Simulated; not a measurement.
# Sr8F15, r2SCAN: a self-consistent calculation at fixed positions

Program: an electronic-structure code (development build), plane waves with its own PAW datasets. The cell is a crystal's, with a point defect. It was generated, and needn't be a real material.

## Input

Lengths are in Å, energies in eV and positions fractional. Keys for the starting density, mixing and convergence are left out.

```yaml
crystal:
  lattice:
    - [0.0, 5.74441042, 5.74441042]
    - [5.74441042, 0.0, 5.74441042]
    - [5.74441042, 5.74441042, 0.0]
  atoms:
    - { symbol: Sr, position: [0.006168108, 0.006168108, 0.006168108], spin: 0.25 }
    - { symbol: Sr, position: [0.006168108, 0.006168108, 0.481495676], spin: 0.25 }
    - { symbol: Sr, position: [0.006168108, 0.481495676, 0.006168108], spin: 0.25 }
    - { symbol: Sr, position: [0.0, 0.5, 0.5] }
    - { symbol: Sr, position: [0.481495676, 0.006168108, 0.006168108], spin: 0.25 }
    - { symbol: Sr, position: [0.5, 0.0, 0.5] }
    - { symbol: Sr, position: [0.5, 0.5, 0.0] }
    - { symbol: Sr, position: [0.5, 0.5, 0.5] }
    - { symbol: F, position: [0.125, 0.125, 0.125] }
    - { symbol: F, position: [0.125, 0.125, 0.625] }
    - { symbol: F, position: [0.125, 0.625, 0.125] }
    - { symbol: F, position: [0.125, 0.625, 0.625] }
    - { symbol: F, position: [0.625, 0.125, 0.125] }
    - { symbol: F, position: [0.625, 0.125, 0.625] }
    - { symbol: F, position: [0.625, 0.625, 0.125] }
    - { symbol: F, position: [0.625, 0.625, 0.625] }
    - { symbol: F, position: [0.375, 0.375, 0.375] }
    - { symbol: F, position: [0.375, 0.375, 0.875] }
    - { symbol: F, position: [0.375, 0.875, 0.375] }
    - { symbol: F, position: [0.375, 0.875, 0.875] }
    - { symbol: F, position: [0.875, 0.375, 0.375] }
    - { symbol: F, position: [0.875, 0.375, 0.875] }
    - { symbol: F, position: [0.875, 0.875, 0.375] }
kpoints:
  mp_grid: { grid: [3, 3, 3], shift: [0.0, 0.0, 0.0] }
magnetization:
  spin_polarized: true
scf:
  occupations: { method: fermi_dirac }
hamiltonian:
  pseudopotentials: { kind: paw }
  xc: r2scan
basis:
  ecutwfc: 500
```

## Result

- Free energy: -40638.2564 eV per cell, -1766.8807 eV per atom (its zero depends on the PAW datasets)
- Energy extrapolated to zero smearing: -40638.2535 eV per cell
- Valence electrons: 185
- k-points at the start of the run: 4
- Spin: collinear
- Total spin moment of the cell: about 1.0 μB

Electrons near each atom are the smooth valence density's integral over a sphere (radii in Å: Sr 1.40, F 0.96). The spheres may overlap, only waves up to 11 Å⁻¹ are summed, and the values aren't ionic charges. The spin moments are the program's own, from other spheres that don't overlap.

| Atom | Electrons | Spin moment, μB |
|---|---|---|
| Sr 1 | 8.08 | 0.02 |
| Sr 2 | 8.08 | 0.02 |
| Sr 3 | 8.08 | 0.02 |
| Sr 4 | 8.06 | 0.00 |
| Sr 5 | 8.08 | 0.02 |
| Sr 6 | 8.06 | 0.00 |
| Sr 7 | 8.06 | 0.00 |
| Sr 8 | 8.06 | 0.00 |
| F 9 | 6.80 | 0.01 |
| F 10 | 6.75 | 0.01 |
| F 11 | 6.75 | 0.01 |
| F 12 | 6.75 | 0.01 |
| F 13 | 6.75 | 0.01 |
| F 14 | 6.75 | 0.01 |
| F 15 | 6.75 | 0.01 |
| F 16 | 6.76 | 0.00 |
| F 17 | 6.76 | 0.00 |
| F 18 | 6.77 | 0.00 |
| F 19 | 6.77 | 0.00 |
| F 20 | 6.77 | 0.00 |
| F 21 | 6.77 | 0.00 |
| F 22 | 6.77 | 0.00 |
| F 23 | 6.77 | 0.00 |

Long-wave Fourier components of the smooth valence density, as its integral over the cell times exp(-iG·r), in electrons:

| h k l | d, Å | Re | Im |
|---|---|---|---|
| 1 1 1 | 6.633 | 4.70 | -6.52 |
| 0 0 1 | 6.633 | -4.70 | -6.52 |
| 0 1 0 | 6.633 | -4.70 | -6.52 |
| 1 0 0 | 6.633 | -4.70 | -6.52 |
| 0 1 1 | 5.744 | 0.00 | -8.83 |
| 1 0 1 | 5.744 | 0.00 | -8.83 |
| 1 1 0 | 5.744 | 0.00 | -8.83 |
| 1 2 1 | 4.062 | 6.00 | 0.00 |
| 2 1 1 | 4.062 | 6.00 | 0.00 |
| 0 1 -1 | 4.062 | -6.00 | 0.00 |
| 1 0 -1 | 4.062 | -6.00 | 0.00 |
| 1 1 2 | 4.062 | 6.00 | 0.00 |
| 1 -1 0 | 4.062 | -6.00 | 0.00 |
| 0 2 1 | 3.464 | 3.95 | -4.57 |

This state isn't known to be the ground state.
